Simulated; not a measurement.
# NaBa2ReO5, PBE: a self-consistent calculation at fixed positions

Program: an electronic-structure code (development build), plane waves with its own PAW datasets. The cell is a crystal's, with a point defect. It was generated, and needn't be a real material.

## Input

Lengths are in Å, energies in eV and positions fractional. Keys for the starting density, mixing and convergence are left out.

```yaml
crystal:
  lattice:
    - [0.067946, 4.266915, 4.169946]
    - [4.178371, 0.055831, 4.182061]
    - [4.050645, 4.151304, 0.183557]
  atoms:
    - { symbol: Na, position: [0.426413, 0.526758, 0.528021] }
    - { symbol: Ba, position: [0.272517, 0.224285, 0.205611] }
    - { symbol: Ba, position: [0.741739, 0.769677, 0.736565] }
    - { symbol: Re, position: [0.018026, 0.975516, 0.985934] }
    - { symbol: O, position: [0.740508, 0.222792, 0.230097] }
    - { symbol: O, position: [0.207593, 0.808678, 0.7535] }
    - { symbol: O, position: [0.758886, 0.283264, 0.728078] }
    - { symbol: O, position: [0.218106, 0.20894, 0.790561] }
    - { symbol: O, position: [0.714414, 0.779771, 0.270047] }
kpoints:
  mp_grid: { grid: [4, 4, 4], shift: [0.0, 0.0, 0.0] }
magnetization:
  spin_polarized: false
scf:
  occupations: { method: fermi_dirac }
  lower_state_search: "off"
hamiltonian:
  pseudopotentials: { kind: paw }
  xc: pbe
basis:
  ecutwfc: 420
```

## Result

- Free energy: -27094.0230 eV per cell, -3010.4470 eV per atom (its zero depends on the PAW datasets)
- Energy extrapolated to zero smearing: -27093.9505 eV per cell
- Valence electrons: 74
- k-points at the start of the run: 36
- Spin: not polarised

Electrons near each atom are the smooth valence density's integral over a sphere (radii in Å: Na 1.40, Ba 1.40, Re 1.40, O 0.95). The spheres may overlap, only waves up to 11 Å⁻¹ are summed, and the values aren't ionic charges.

| Atom | Electrons |
|---|---|
| Na 1 | 8.70 |
| Ba 2 | 7.42 |
| Ba 3 | 7.39 |
| Re 4 | 15.01 |
| O 5 | 5.63 |
| O 6 | 5.97 |
| O 7 | 5.57 |
| O 8 | 5.80 |
| O 9 | 5.62 |

Long-wave Fourier components of the smooth valence density, as its integral over the cell times exp(-iG·r), in electrons:

| h k l | d, Å | Re | Im |
|---|---|---|---|
| 1 1 1 | 4.869 | 6.71 | 6.03 |
| 0 1 0 | 4.783 | 9.43 | -2.61 |
| 1 0 0 | 4.759 | 4.32 | 1.22 |
| 0 0 1 | 4.586 | 5.30 | 7.50 |
| 1 0 1 | 4.178 | 22.1 | 2.22 |
| 1 1 0 | 4.078 | 12.2 | -0.36 |
| 0 1 1 | 4.077 | 12.6 | -3.61 |
| 2 1 1 | 2.982 | 15.7 | 5.30 |
| 1 2 1 | 2.955 | 8.76 | 0.65 |
| 1 -1 0 | 2.941 | 15.4 | 0.01 |
| 1 1 2 | 2.895 | 15.9 | 0.64 |
| 0 1 -1 | 2.859 | 16.4 | -2.06 |
| 1 0 -1 | 2.816 | 6.33 | -4.12 |
| 2 1 2 | 2.538 | 3.30 | -4.97 |

This state isn't known to be the ground state.
